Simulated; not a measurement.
# Pr2Cu2Ga6, PBE: a self-consistent calculation at fixed positions

Program: an electronic-structure code (development build), plane waves with its own PAW datasets. The cell is strained, with displaced atoms. It was generated, and needn't be a real material.

## Input

Lengths are in Å, energies in eV and positions fractional. Keys for the starting density, mixing and convergence are left out.

```yaml
crystal:
  lattice:
    - [-0.000949, 8.616157, 0.007318]
    - [4.303141, -0.000474, -0.001068]
    - [2.152665, 2.149243, -5.365091]
  atoms:
    - { symbol: Pr, position: [0.078504, 0.153894, 0.703036] }
    - { symbol: Pr, position: [0.579031, 0.12717, 0.69921] }
    - { symbol: Cu, position: [0.262302, 0.536337, 0.950975] }
    - { symbol: Cu, position: [0.752897, 0.505269, 0.975552] }
    - { symbol: Ga, position: [0.454018, 0.395761, 0.207136] }
    - { symbol: Ga, position: [0.950238, 0.397159, 0.195867] }
    - { symbol: Ga, position: [0.20007, 0.892663, 0.20548] }
    - { symbol: Ga, position: [0.699685, 0.902119, 0.204334] }
    - { symbol: Ga, position: [0.376165, 0.747716, 0.512243] }
    - { symbol: Ga, position: [0.872407, 0.739085, 0.512439] }
kpoints:
  mp_grid: { grid: [3, 5, 4], shift: [0.0, 0.5, 0.0] }
magnetization:
  spin_polarized: false
scf:
  occupations: { method: fermi_dirac }
  lower_state_search: "off"
hamiltonian:
  pseudopotentials: { kind: paw }
  xc: pbe
basis:
  ecutwfc: 420
```

## Result

- Free energy: -49821.3586 eV per cell, -4982.1359 eV per atom (its zero depends on the PAW datasets)
- Energy extrapolated to zero smearing: -49820.8552 eV per cell
- Valence electrons: 142
- k-points at the start of the run: 31
- Spin: not polarised

Electrons near each atom are the smooth valence density's integral over a sphere (radii in Å: Pr 1.40, Cu 1.40, Ga 1.40). The spheres may overlap, only waves up to 11 Å⁻¹ are summed, and the values aren't ionic charges.

| Atom | Electrons |
|---|---|
| Pr 1 | 10.34 |
| Pr 2 | 10.35 |
| Cu 3 | 18.67 |
| Cu 4 | 18.72 |
| Ga 5 | 12.03 |
| Ga 6 | 12.02 |
| Ga 7 | 12.00 |
| Ga 8 | 12.04 |
| Ga 9 | 12.16 |
| Ga 10 | 12.10 |

Long-wave Fourier components of the smooth valence density, as its integral over the cell times exp(-iG·r), in electrons:

| h k l | d, Å | Re | Im |
|---|---|---|---|
| 1 0 0 | 8.001 | -1.38 | 0.55 |
| 1 0 1 | 5.500 | 2.83 | 0.77 |
| 0 0 1 | 5.366 | 18.3 | -15.5 |
| 2 0 0 | 4.000 | -23.6 | 10.4 |
| 2 0 1 | 3.996 | -23.9 | -13.2 |
| 0 1 1 | 3.995 | -25.0 | -11.5 |
| 0 1 0 | 3.993 | -23.0 | 13.0 |
| 1 0 -1 | 3.845 | -2.47 | 0.67 |
| 1 -1 0 | 3.789 | -3.59 | 0.68 |
| 1 1 1 | 3.789 | 3.05 | -1.61 |
| 1 -1 -1 | 3.392 | 1.16 | 0.07 |
| 1 1 0 | 3.390 | 2.70 | -1.09 |
| 2 -1 0 | 3.045 | 22.1 | 0.41 |
| 2 1 1 | 3.044 | 22.0 | 0.19 |

This state isn't known to be the ground state.
